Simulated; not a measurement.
# AlKRb2F6, a composed functional: a self-consistent calculation at fixed positions

Program: an electronic-structure code (development build), plane waves with its own PAW datasets. The cell is a known structure type with other elements put in, then strained and with its atoms displaced. It was generated, and needn't be a real material. It carries a charge of +1 e.

## Input

Lengths are in Å, energies in eV and positions fractional. Keys for the starting density, mixing and convergence are left out.

```yaml
crystal:
  lattice:
    - [-0.077914, 6.148206, -0.23518]
    - [6.401608, -0.077914, 0.014163]
    - [3.15181, 3.201809, -4.630314]
  atoms:
    - { symbol: Al, position: [0.996475, 0.994763, 0.998845] }
    - { symbol: K, position: [0.487179, 0.502951, 0.002692] }
    - { symbol: Rb, position: [0.748924, 0.264311, 0.492667] }
    - { symbol: Rb, position: [0.244872, 0.738112, 0.50322] }
    - { symbol: F, position: [0.249014, 0.805203, 0.009132] }
    - { symbol: F, position: [0.800995, 0.7305, 0.998175] }
    - { symbol: F, position: [0.733058, 0.185795, 0.006711] }
    - { symbol: F, position: [0.183328, 0.262844, 0.010411] }
    - { symbol: F, position: [0.220531, 0.215142, 0.56604] }
    - { symbol: F, position: [0.781593, 0.788353, 0.425722] }
kpoints:
  mp_grid: { grid: [4, 4, 4], shift: [0.0, 0.0, 0.0] }
magnetization:
  spin_polarized: false
scf:
  occupations: { method: tetrahedron }
  lower_state_search: "off"
hamiltonian:
  pseudopotentials: { kind: paw }
  xc: { exchange: r2scan, correlation: pbe }
total_charge: 1
basis:
  ecutwfc: 500
```

## Result

- Free energy: -13512.0065 eV per cell, -1351.2006 eV per atom (its zero depends on the PAW datasets)
- Valence electrons: 71
- k-points at the start of the run: 36
- Spin: not polarised

Electrons near each atom are the smooth valence density's integral over a sphere (radii in Å: Al 1.40, K 1.40, Rb 1.40, F 0.96). The spheres may overlap, only waves up to 11 Å⁻¹ are summed, and the values aren't ionic charges.

| Atom | Electrons |
|---|---|
| Al 1 | 2.37 |
| K 2 | 7.93 |
| Rb 3 | 7.44 |
| Rb 4 | 7.44 |
| F 5 | 6.68 |
| F 6 | 6.67 |
| F 7 | 6.65 |
| F 8 | 6.65 |
| F 9 | 6.68 |
| F 10 | 6.68 |

Long-wave Fourier components of the smooth valence density, as the integral over the cell of the density times exp(-iG·r), in electrons:

| h k l | d, Å | Re | Im |
|---|---|---|---|
| 1 0 1 | 5.259 | 1.29 | -0.25 |
| 0 1 0 | 5.227 | -0.37 | 0.27 |
| 0 1 1 | 5.212 | 0.72 | 0.27 |
| 1 0 0 | 4.904 | 1.00 | -0.35 |
| 0 0 1 | 4.510 | 9.53 | -1.55 |
| 1 -1 0 | 4.484 | 7.59 | 0.35 |
| 1 1 1 | 4.375 | 7.49 | 0.03 |
| 1 -1 1 | 3.274 | 4.42 | 0.75 |
| 1 1 2 | 3.224 | 3.84 | -0.16 |
| 0 2 1 | 3.200 | 6.85 | -0.44 |
| 1 -1 -1 | 3.093 | 3.15 | 0.65 |
| 2 0 1 | 3.067 | 5.68 | 0.05 |
| 1 1 0 | 3.063 | 3.30 | 0.73 |
| 1 0 2 | 2.784 | -9.35 | -0.54 |

This state isn't known to be the ground state.
